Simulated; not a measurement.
# Si4Mn4Ir4, r2SCAN: a self-consistent calculation at fixed positions

Program: an electronic-structure code (development build), plane waves with its own PAW datasets. The cell is a known structure type with other elements put in, then strained and with its atoms displaced. It was generated, and needn't be a real material.

## Input

Lengths are in Å, energies in eV and positions fractional. Keys for the starting density, mixing and convergence are left out.

```yaml
crystal:
  lattice:
    - [6.197116, -0.054633, 0.008872]
    - [-0.032422, 3.737475, -0.001021]
    - [0.010105, -0.00196, 7.168647]
  atoms:
    - { symbol: Si, position: [0.738156, 0.249304, 0.387359] }
    - { symbol: Si, position: [0.768959, 0.72047, 0.878975] }
    - { symbol: Si, position: [0.246563, 0.260271, 0.100354] }
    - { symbol: Si, position: [0.258906, 0.774918, 0.636277] }
    - { symbol: Mn, position: [0.963756, 0.247386, 0.67791] }
    - { symbol: Mn, position: [0.551614, 0.745031, 0.17258] }
    - { symbol: Mn, position: [0.468991, 0.216082, 0.81046] }
    - { symbol: Mn, position: [0.044571, 0.747528, 0.328] }
    - { symbol: Ir, position: [0.354834, 0.271827, 0.443236] }
    - { symbol: Ir, position: [0.153508, 0.771114, 0.92121] }
    - { symbol: Ir, position: [0.882694, 0.262566, 0.062099] }
    - { symbol: Ir, position: [0.645798, 0.758761, 0.584734] }
kpoints:
  mp_grid: { grid: [3, 5, 3], shift: [0.0, 0.0, 0.5] }
magnetization:
  spin_polarized: false
scf:
  occupations: { method: fermi_dirac, width: 0.0443 }
  lower_state_search: "off"
hamiltonian:
  pseudopotentials: { kind: paw }
  xc: r2scan
basis:
  ecutwfc: 500
```

## Result

- Free energy: -65966.7357 eV per cell, -5497.2280 eV per atom (its zero depends on the PAW datasets)
- Energy extrapolated to zero smearing: -65966.6939 eV per cell
- Valence electrons: 144
- k-points at the start of the run: 23
- Spin: not polarised

Electrons near each atom are the smooth valence density's integral over a sphere (radii in Å: Si 1.40, Mn 1.40, Ir 1.40). The spheres may overlap, only waves up to 11 Å⁻¹ are summed, and the values aren't ionic charges.

| Atom | Electrons |
|---|---|
| Si 1 | 3.96 |
| Si 2 | 4.32 |
| Si 3 | 4.19 |
| Si 4 | 4.49 |
| Mn 5 | 14.53 |
| Mn 6 | 14.34 |
| Mn 7 | 14.61 |
| Mn 8 | 14.34 |
| Ir 9 | 16.27 |
| Ir 10 | 16.62 |
| Ir 11 | 16.41 |
| Ir 12 | 16.43 |

Long-wave Fourier components of the smooth valence density, as its integral over the cell times exp(-iG·r), in electrons:

| h k l | d, Å | Re | Im |
|---|---|---|---|
| 0 0 1 | 7.169 | -0.51 | 5.43 |
| 1 0 0 | 6.196 | 1.45 | -1.21 |
| 1 0 1 | 4.694 | 9.92 | -1.49 |
| 1 0 -1 | 4.681 | 9.78 | 2.19 |
| 0 1 0 | 3.737 | 1.63 | 0.24 |
| 0 0 2 | 3.584 | 1.41 | -2.05 |
| 0 1 -1 | 3.314 | -15.3 | -3.71 |
| 0 1 1 | 3.313 | 18.6 | 5.74 |
| 1 -1 0 | 3.225 | -0.26 | 0.79 |
| 1 1 0 | 3.176 | -2.27 | -2.69 |
| 1 0 2 | 3.106 | 30.6 | 0.34 |
| 1 0 -2 | 3.099 | -26.5 | -4.62 |
| 2 0 0 | 3.098 | 24.2 | -2.51 |
| 1 -1 1 | 2.943 | -18.9 | -2.26 |

This state isn't known to be the ground state.
